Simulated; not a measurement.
# SrCu2As2, a composed functional: a self-consistent calculation at fixed positions

Program: an electronic-structure code (development build), plane waves with its own PAW datasets. The cell is a known structure type with other elements put in, at an estimated volume. It was generated, and needn't be a real material.

## Input

Lengths are in Å, energies in eV and positions fractional. Keys for the starting density, mixing and convergence are left out.

```yaml
crystal:
  lattice:
    - [1.95438, 3.385085, 0.0]
    - [-1.95438, 3.385085, 0.0]
    - [0.0, -2.256723, 8.283028]
  atoms:
    - { symbol: Sr, position: [0.0, 0.0, 0.0] }
    - { symbol: Cu, position: [0.2086, 0.2086, 0.6258], spin: 1.0 }
    - { symbol: Cu, position: [0.7914, 0.7914, 0.3742], spin: 1.0 }
    - { symbol: As, position: [0.40736, 0.40736, 0.22208] }
    - { symbol: As, position: [0.59264, 0.59264, 0.77792] }
kpoints:
  mp_grid: { grid: [3, 3, 1], shift: [0, 0, 0] }
magnetization:
  spin_polarized: true
scf:
  occupations: { method: cold, width: 0.048 }
hamiltonian:
  pseudopotentials: { kind: paw }
  xc:
    exchange: pbe
    correlation: pbe
    exx: { coeff: 0.29, omega: 0.168 }
basis:
  ecutwfc: 420
```

## Result

The hybrid ran on the mesh above. Its free energy and density were then corrected to a 5×5×2 mesh, by adding the change that a PBE run showed between the two meshes.

- Free energy: -26510.0350 eV per cell, -5302.0070 eV per atom (its zero depends on the PAW datasets)
- Valence electrons: 78
- Spin: collinear
- Total spin moment of the cell: about 0.2 μB

Electrons near each atom are the smooth valence density's integral over a sphere (radii in Å: Sr 1.40, Cu 1.40, As 1.40). The spheres may overlap, only waves up to 11 Å⁻¹ are summed, and the values aren't ionic charges. The spin moments are the program's own, from other spheres that don't overlap.

| Atom | Electrons | Spin moment, μB |
|---|---|---|
| Sr 1 | 8.24 | 0.00 |
| Cu 2 | 18.22 | 0.09 |
| Cu 3 | 18.22 | -0.09 |
| As 4 | 14.05 | -0.29 |
| As 5 | 14.05 | 0.29 |

Long-wave Fourier components of the smooth valence density, as its integral over the cell times exp(-iG·r), in electrons:

| h k l | d, Å | Re | Im |
|---|---|---|---|
| 0 0 1 | 8.283 | -12.0 | 0.00 |
| 0 0 2 | 4.141 | -16.6 | 0.00 |
| 0 1 0 | 3.354 | -4.97 | 0.00 |
| 1 0 0 | 3.354 | -4.97 | 0.00 |
| 1 1 -1 | 3.354 | -5.02 | 0.00 |
| 0 1 -1 | 3.266 | -12.7 | 0.00 |
| 1 0 -1 | 3.266 | -12.7 | 0.00 |
| 1 1 0 | 3.266 | -12.7 | 0.00 |
| 0 1 1 | 2.972 | 5.60 | 0.00 |
| 1 0 1 | 2.972 | 5.60 | 0.00 |
| 1 1 -2 | 2.972 | 5.54 | 0.00 |
| 1 1 1 | 2.798 | 50.0 | 0.00 |
| 0 1 -2 | 2.798 | 50.0 | 0.00 |
| 1 0 -2 | 2.798 | 50.0 | 0.00 |

This state isn't known to be the ground state.
